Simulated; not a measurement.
# Cu6S4K2, a composed functional: a self-consistent calculation at fixed positions

Program: an electronic-structure code (development build), plane waves with its own PAW datasets. The cell is a slab in vacuum. It was generated, and needn't be a real material.

## Input

Lengths are in Å, energies in eV and positions fractional. Keys for the starting density, mixing and convergence are left out.

```yaml
crystal:
  lattice:
    - [7.560452, 0.0, 0.0]
    - [-0.98858, -3.809781, 0.0]
    - [0.0, 0.0, 22.91943195]
  atoms:
    - { symbol: Cu, position: [0.466876, 0.13157, 0.56446587] }
    - { symbol: Cu, position: [0.114256, 0.089638, 0.51426529] }
    - { symbol: S, position: [0.568108, 0.235402, 0.48508203] }
    - { symbol: S, position: [0.033601, 0.969094, 0.608534] }
    - { symbol: Cu, position: [0.723012, 0.773165, 0.58080272] }
    - { symbol: Cu, position: [0.887717, 0.408218, 0.51987746] }
    - { symbol: K, position: [0.348219, 0.209328, 0.37086434] }
    - { symbol: K, position: [0.834361, 0.867679, 0.40483413] }
    - { symbol: Cu, position: [0.399766, 0.679998, 0.50163667] }
    - { symbol: Cu, position: [0.207177, 0.559926, 0.59244413] }
    - { symbol: S, position: [0.446464, 0.724594, 0.62913566] }
    - { symbol: S, position: [0.130281, 0.534829, 0.45367313] }
kpoints:
  mp_grid: { grid: [3, 5, 1], shift: [0.0, 0.5, 0.0] }
magnetization:
  spin_polarized: false
scf:
  occupations: { method: fermi_dirac }
  lower_state_search: "off"
hamiltonian:
  pseudopotentials: { kind: paw }
  xc: { exchange: { pbe: 0.59, rpw86: 0.41 }, correlation: pbe }
efield:
  axis: 3
  dipole_correction: true
  amplitude: -0.226
basis:
  ecutwfc: 420
```

## Result

- Free energy: -46544.2073 eV per cell, -3878.6839 eV per atom (its zero depends on the PAW datasets)
- Energy extrapolated to zero smearing: -46544.1413 eV per cell
- Valence electrons: 156
- k-points at the start of the run: 8
- Spin: not polarised

Electrons near each atom are the smooth valence density's integral over a sphere (radii in Å: Cu 1.40, S 1.32, K 1.40). The spheres may overlap, only waves up to 11 Å⁻¹ are summed, and the values aren't ionic charges.

| Atom | Electrons |
|---|---|
| Cu 1 | 19.24 |
| Cu 2 | 18.81 |
| S 3 | 5.70 |
| S 4 | 5.34 |
| Cu 5 | 18.44 |
| Cu 6 | 18.51 |
| K 7 | 7.84 |
| K 8 | 7.86 |
| Cu 9 | 18.90 |
| Cu 10 | 19.13 |
| S 11 | 5.67 |
| S 12 | 5.50 |

Long-wave Fourier components of the smooth valence density, as the integral over the cell of the density times exp(-iG·r), in electrons:

| h k l | d, Å | Re | Im |
|---|---|---|---|
| 0 0 1 | 22.919 | -140 | 25.8 |
| 0 0 2 | 11.460 | 98.8 | -45.4 |
| 0 0 3 | 7.640 | -50.9 | 54.4 |
| 1 0 0 | 7.318 | -4.75 | -18.2 |
| 1 0 1 | 6.971 | 5.14 | 12.6 |
| 1 0 -1 | 6.971 | 0.57 | 18.4 |
| 1 0 2 | 6.168 | -2.32 | -3.80 |
| 1 0 -2 | 6.168 | 5.33 | -14.9 |
| 0 0 4 | 5.730 | 13.3 | -51.7 |
| 1 0 3 | 5.285 | -1.70 | -3.37 |
| 1 0 -3 | 5.285 | -9.45 | 11.2 |
| 0 0 5 | 4.584 | 5.10 | 39.7 |
| 1 0 4 | 4.511 | 5.58 | 4.63 |
| 1 0 -4 | 4.511 | 9.52 | -10.4 |

This state isn't known to be the ground state.
